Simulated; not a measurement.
# Rb4Ga4H8, PBE: a self-consistent calculation at fixed positions

Program: an electronic-structure code (development build), plane waves with its own PAW datasets. The cell is strained, with displaced atoms. It was generated, and needn't be a real material.

## Input

Lengths are in Å, energies in eV and positions fractional. Keys for the starting density, mixing and convergence are left out.

```yaml
crystal:
  lattice:
    - [7.307822, -0.000943, -0.009187]
    - [-0.000567, 4.392144, -0.019688]
    - [-0.011766, -0.041919, 9.330466]
  atoms:
    - { symbol: Rb, position: [0.374094, 0.233667, 0.181482] }
    - { symbol: Rb, position: [0.128496, 0.770996, 0.661762] }
    - { symbol: Rb, position: [0.906725, 0.250717, 0.322199] }
    - { symbol: Rb, position: [0.620501, 0.707182, 0.818621] }
    - { symbol: Ga, position: [0.441553, 0.276704, 0.534083] }
    - { symbol: Ga, position: [0.06343, 0.726542, 0.051559] }
    - { symbol: Ga, position: [0.928284, 0.292811, 0.946076] }
    - { symbol: Ga, position: [0.565876, 0.748467, 0.457863] }
    - { symbol: H, position: [0.218118, 0.276142, 0.470356] }
    - { symbol: H, position: [0.270735, 0.769216, 0.972827] }
    - { symbol: H, position: [0.726367, 0.27553, 0.011132] }
    - { symbol: H, position: [0.77754, 0.73101, 0.507953] }
    - { symbol: H, position: [0.113602, 0.745436, 0.195757] }
    - { symbol: H, position: [0.382176, 0.229054, 0.703029] }
    - { symbol: H, position: [0.597869, 0.743531, 0.282176] }
    - { symbol: H, position: [0.895713, 0.250286, 0.775955] }
kpoints:
  mp_grid: { grid: [3, 4, 2], shift: [0.5, 0.5, 0.5] }
magnetization:
  spin_polarized: false
scf:
  occupations: { method: fermi_dirac }
  lower_state_search: "off"
hamiltonian:
  pseudopotentials: { kind: paw }
  xc: pbe
basis:
  ecutwfc: 420
```

## Result

- Free energy: -28330.6415 eV per cell, -1770.6651 eV per atom (its zero depends on the PAW datasets)
- Energy extrapolated to zero smearing: -28330.6414 eV per cell
- Valence electrons: 96
- k-points at the start of the run: 12
- Spin: not polarised

Electrons near each atom are the smooth valence density's integral over a sphere (radii in Å: Rb 1.40, Ga 1.40, H 0.66). The spheres may overlap, only waves up to 11 Å⁻¹ are summed, and the values aren't ionic charges.

| Atom | Electrons |
|---|---|
| Rb 1 | 7.48 |
| Rb 2 | 7.48 |
| Rb 3 | 7.47 |
| Rb 4 | 7.48 |
| Ga 5 | 12.31 |
| Ga 6 | 12.50 |
| Ga 7 | 12.36 |
| Ga 8 | 12.37 |
| H 9 | 0.66 |
| H 10 | 0.66 |
| H 11 | 0.69 |
| H 12 | 0.68 |
| H 13 | 0.79 |
| H 14 | 0.67 |
| H 15 | 0.66 |
| H 16 | 0.67 |

Long-wave Fourier components of the smooth valence density, as its integral over the cell times exp(-iG·r), in electrons:

| h k l | d, Å | Re | Im |
|---|---|---|---|
| 0 0 1 | 9.330 | -1.61 | -0.83 |
| 1 0 0 | 7.308 | 0.48 | -0.54 |
| 1 0 -1 | 5.760 | 34.0 | 1.49 |
| 1 0 1 | 5.746 | 29.8 | 0.33 |
| 0 0 2 | 4.665 | 22.7 | 0.57 |
| 0 1 0 | 4.392 | -6.75 | 0.20 |
| 0 1 -1 | 3.988 | 2.43 | 1.75 |
| 0 1 1 | 3.960 | -7.98 | -1.82 |
| 1 0 -2 | 3.937 | 19.6 | 1.27 |
| 1 0 2 | 3.928 | -22.3 | -0.12 |
| 1 -1 0 | 3.765 | -1.05 | -1.74 |
| 1 1 0 | 3.764 | -1.18 | -2.61 |
| 2 0 0 | 3.654 | 27.0 | -0.41 |
| 1 1 -1 | 3.502 | 5.00 | -3.97 |

This state isn't known to be the ground state.
